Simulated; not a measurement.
# Ag2Fe2Se4, BLYP: a self-consistent calculation at fixed positions

Program: an electronic-structure code (development build), plane waves with its own PAW datasets. The cell is a known structure type with other elements put in, then strained and with its atoms displaced. It was generated, and needn't be a real material.

## Input

Lengths are in Å, energies in eV and positions fractional. Keys for the starting density, mixing and convergence are left out.

```yaml
crystal:
  lattice:
    - [-0.075632, 5.492166, -0.029448]
    - [5.773975, -0.075632, 0.063874]
    - [2.785452, 2.737644, -5.687058]
  atoms:
    - { symbol: Ag, position: [0.005141, 0.010111, 0.986464] }
    - { symbol: Ag, position: [0.731988, 0.267432, 0.485223] }
    - { symbol: Fe, position: [0.496338, 0.491666, 0.00648] }
    - { symbol: Fe, position: [0.22452, 0.737208, 0.500792] }
    - { symbol: Se, position: [0.395669, 0.397849, 0.746588] }
    - { symbol: Se, position: [0.584556, 0.132435, 0.246438] }
    - { symbol: Se, position: [0.894171, 0.816861, 0.742215] }
    - { symbol: Se, position: [0.163022, 0.629984, 0.250604] }
kpoints:
  mp_grid: { grid: [4, 4, 3], shift: [0.0, 0.0, 0.5] }
magnetization:
  spin_polarized: false
scf:
  occupations: { method: fermi_dirac }
  lower_state_search: "off"
hamiltonian:
  pseudopotentials: { kind: paw }
  xc: blyp
basis:
  ecutwfc: 420
```

## Result

- Free energy: -46108.5555 eV per cell, -5763.5694 eV per atom (its zero depends on the PAW datasets)
- Energy extrapolated to zero smearing: -46108.4152 eV per cell
- Valence electrons: 134
- k-points at the start of the run: 26
- Spin: not polarised

Electrons near each atom are the smooth valence density's integral over a sphere (radii in Å: Ag 1.40, Fe 1.40, Se 1.40). The spheres may overlap, only waves up to 11 Å⁻¹ are summed, and the values aren't ionic charges.

| Atom | Electrons |
|---|---|
| Ag 1 | 18.11 |
| Ag 2 | 18.18 |
| Fe 3 | 15.80 |
| Fe 4 | 16.01 |
| Se 5 | 15.22 |
| Se 6 | 15.19 |
| Se 7 | 15.27 |
| Se 8 | 15.25 |

Long-wave Fourier components of the smooth valence density, as its integral over the cell times exp(-iG·r), in electrons:

| h k l | d, Å | Re | Im |
|---|---|---|---|
| 0 0 1 | 5.703 | -0.73 | -0.66 |
| 0 1 0 | 5.196 | -6.28 | 0.23 |
| 0 1 1 | 5.105 | -0.70 | -3.55 |
| 1 0 1 | 4.967 | -2.11 | 3.64 |
| 1 0 0 | 4.928 | -2.17 | -3.23 |
| 1 -1 0 | 4.032 | -0.23 | -11.2 |
| 1 1 1 | 3.926 | 0.56 | -5.22 |
| 1 -1 1 | 3.328 | 53.6 | 50.2 |
| 1 -1 -1 | 3.257 | 45.3 | -41.3 |
| 1 1 0 | 3.246 | 51.0 | 46.7 |
| 1 1 2 | 3.222 | 50.6 | -37.6 |
| 0 1 -1 | 3.208 | 8.79 | 1.80 |
| 0 1 2 | 3.143 | 6.28 | -3.44 |
| 1 0 2 | 3.141 | 3.80 | 7.21 |

This state isn't known to be the ground state.
